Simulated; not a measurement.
# O6CsInAs3, r2SCAN: a self-consistent calculation at fixed positions

Program: an electronic-structure code (development build), plane waves with its own PAW datasets. The cell is a crystal's, with a point defect. It was generated, and needn't be a real material.

## Input

Lengths are in Å, energies in eV and positions fractional. Keys for the starting density, mixing and convergence are left out.

```yaml
crystal:
  lattice:
    - [5.272428, 0.028863, 0.048862]
    - [-2.611218, 4.650965, -0.044087]
    - [0.082615, -0.038375, 9.051247]
  atoms:
    - { symbol: O, position: [0.51281, 0.996474, 0.325003] }
    - { symbol: O, position: [0.500691, 0.520881, 0.300002] }
    - { symbol: O, position: [0.020451, 0.484874, 0.320313] }
    - { symbol: O, position: [0.03009, 0.560037, 0.675556] }
    - { symbol: O, position: [0.506491, 0.532839, 0.65797] }
    - { symbol: O, position: [0.482801, 0.966718, 0.667769] }
    - { symbol: Cs, position: [0.011442, 0.995772, 0.497413] }
    - { symbol: In, position: [0.999246, 0.98917, 0.991372] }
    - { symbol: As, position: [0.652444, 0.344259, 0.20126] }
    - { symbol: As, position: [0.346745, 0.625465, 0.780963] }
    - { symbol: As, position: [0.706959, 0.370978, 0.796454] }
kpoints:
  mp_grid: { grid: [4, 4, 2], shift: [0.0, 0.5, 0.5] }
magnetization:
  spin_polarized: false
scf:
  occupations: { method: gaussian, width: 0.0322 }
  lower_state_search: "off"
hamiltonian:
  pseudopotentials: { kind: paw }
  xc: r2scan
basis:
  ecutwfc: 500
```

## Result

- Free energy: -29291.7664 eV per cell, -2662.8879 eV per atom (its zero depends on the PAW datasets)
- Energy extrapolated to zero smearing: -29291.7643 eV per cell
- Valence electrons: 103
- k-points at the start of the run: 16
- Spin: not polarised

Electrons near each atom are the smooth valence density's integral over a sphere (radii in Å: O 0.95, Cs 1.40, In 1.40, As 1.40). The spheres may overlap, only waves up to 11 Å⁻¹ are summed, and the values aren't ionic charges.

| Atom | Electrons |
|---|---|
| O 1 | 5.38 |
| O 2 | 5.57 |
| O 3 | 5.35 |
| O 4 | 5.73 |
| O 5 | 5.85 |
| O 6 | 5.55 |
| Cs 7 | 6.72 |
| In 8 | 11.17 |
| As 9 | 14.59 |
| As 10 | 15.64 |
| As 11 | 14.08 |

Long-wave Fourier components of the smooth valence density, as its integral over the cell times exp(-iG·r), in electrons:

| h k l | d, Å | Re | Im |
|---|---|---|---|
| 0 0 1 | 9.050 | -0.74 | 13.3 |
| 0 1 0 | 4.665 | -18.8 | -5.01 |
| 1 0 0 | 4.611 | -12.8 | 9.77 |
| 1 -1 0 | 4.568 | -8.13 | -8.09 |
| 0 0 2 | 4.525 | -34.7 | 3.51 |
| 0 1 -1 | 4.161 | 14.7 | 2.89 |
| 0 1 1 | 4.132 | -10.3 | -13.5 |
| 1 0 1 | 4.129 | 13.6 | 3.39 |
| 1 -1 1 | 4.112 | -4.28 | -9.07 |
| 1 0 -1 | 4.089 | -3.70 | 7.33 |
| 1 -1 -1 | 4.045 | 15.9 | -1.47 |
| 0 1 -2 | 3.262 | 35.6 | 6.11 |
| 1 0 2 | 3.249 | 31.1 | -4.38 |
| 1 -1 2 | 3.248 | 19.9 | 1.96 |

This state isn't known to be the ground state.
